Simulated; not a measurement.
# Te2Dy6Fe, PBE +U: a self-consistent calculation at fixed positions

Program: an electronic-structure code (development build), plane waves with its own PAW datasets. The cell matches entry 1525680 of the Crystallography Open Database, at 0.965 times its volume per atom.

## Input

Lengths are in Å, energies in eV and positions fractional. Keys for the starting density, mixing and convergence are left out.

```yaml
crystal:
  lattice:
    - [8.13949337, 0.0, 0.0]
    - [-4.06974668, 7.04901275, 0.0]
    - [0.0, 0.0, 3.96370399]
  atoms:
    - { symbol: Te, position: [0.3333, 0.6667, 0.0] }
    - { symbol: Te, position: [0.6667, 0.3333, 0.0] }
    - { symbol: Dy, position: [0.6011, 0.0, 0.5], spin: 3.5 }
    - { symbol: Dy, position: [0.3989, 0.3989, 0.5], spin: -3.5 }
    - { symbol: Dy, position: [0.0, 0.6011, 0.5], spin: 3.5 }
    - { symbol: Fe, position: [0.0, 0.0, 0.5], spin: -2.8 }
    - { symbol: Dy, position: [0.2385, 0.0, 0.0], spin: 3.5 }
    - { symbol: Dy, position: [0.7615, 0.7615, 0.0], spin: -3.5 }
    - { symbol: Dy, position: [0.0, 0.2385, 0.0], spin: 3.5 }
  symmetry: { detect: false, time_reversal: true }
kpoints:
  mp_grid: { grid: [3, 3, 5], shift: [0.0, 0.0, 0.5] }
magnetization:
  spin_polarized: true
scf:
  occupations: { method: fermi_dirac, width: 0.0298 }
hamiltonian:
  pseudopotentials: { kind: paw }
  xc: pbe
  hubbard:
    projectors: all-electron-ortho-atomic
    sites:
      - { species: Dy, l: f, u: 3.93, j: 0.71 }
      - { species: Fe, l: d, u: 2.77, j: 0.9 }
basis:
  ecutwfc: 420
```

## Result

- Free energy: -82076.7084 eV per cell, -9119.6343 eV per atom (its zero depends on the PAW datasets)
- Energy extrapolated to zero smearing: -82076.6871 eV per cell
- Valence electrons: 168
- k-points at the start of the run: 23
- Spin: collinear
- Total spin moment of the cell: about 8.1 μB

Electrons near each atom are the smooth valence density's integral over a sphere (radii in Å: Te 1.40, Dy 1.40, Fe 1.40). The spheres may overlap, only waves up to 11 Å⁻¹ are summed, and the values aren't ionic charges. The spin moments are the program's own, from other spheres that don't overlap.

| Atom | Electrons | Spin moment, μB |
|---|---|---|
| Te 1 | 14.31 | 0.01 |
| Te 2 | 14.31 | 0.01 |
| Dy 3 | 17.98 | 4.27 |
| Dy 4 | 17.98 | -4.12 |
| Dy 5 | 17.99 | 4.28 |
| Fe 6 | 15.64 | -2.29 |
| Dy 7 | 18.01 | 4.57 |
| Dy 8 | 18.00 | -4.37 |
| Dy 9 | 18.01 | 4.55 |

Long-wave Fourier components of the smooth valence density, as its integral over the cell times exp(-iG·r), in electrons:

| h k l | d, Å | Re | Im |
|---|---|---|---|
| 0 1 0 | 7.049 | 10.4 | 0.00 |
| 1 0 0 | 7.049 | 10.4 | 0.00 |
| 1 -1 0 | 7.049 | 10.4 | 0.00 |
| 1 1 0 | 4.070 | 3.94 | 4.52 |
| 1 -2 0 | 4.070 | 3.93 | 4.52 |
| 2 -1 0 | 4.070 | 3.93 | -4.52 |
| 0 0 1 | 3.964 | 9.76 | 0.00 |
| 0 2 0 | 3.525 | 10.4 | -0.01 |
| 2 0 0 | 3.525 | 10.4 | -0.01 |
| 2 -2 0 | 3.525 | 10.4 | 0.00 |
| 0 1 1 | 3.455 | 1.49 | -0.01 |
| 0 1 -1 | 3.455 | 1.46 | 0.00 |
| 1 0 1 | 3.455 | 1.47 | 0.00 |
| 1 0 -1 | 3.455 | 1.48 | 0.01 |

This state isn't known to be the ground state. An open f shell has many self-consistent states, and a run often ends in a higher one.
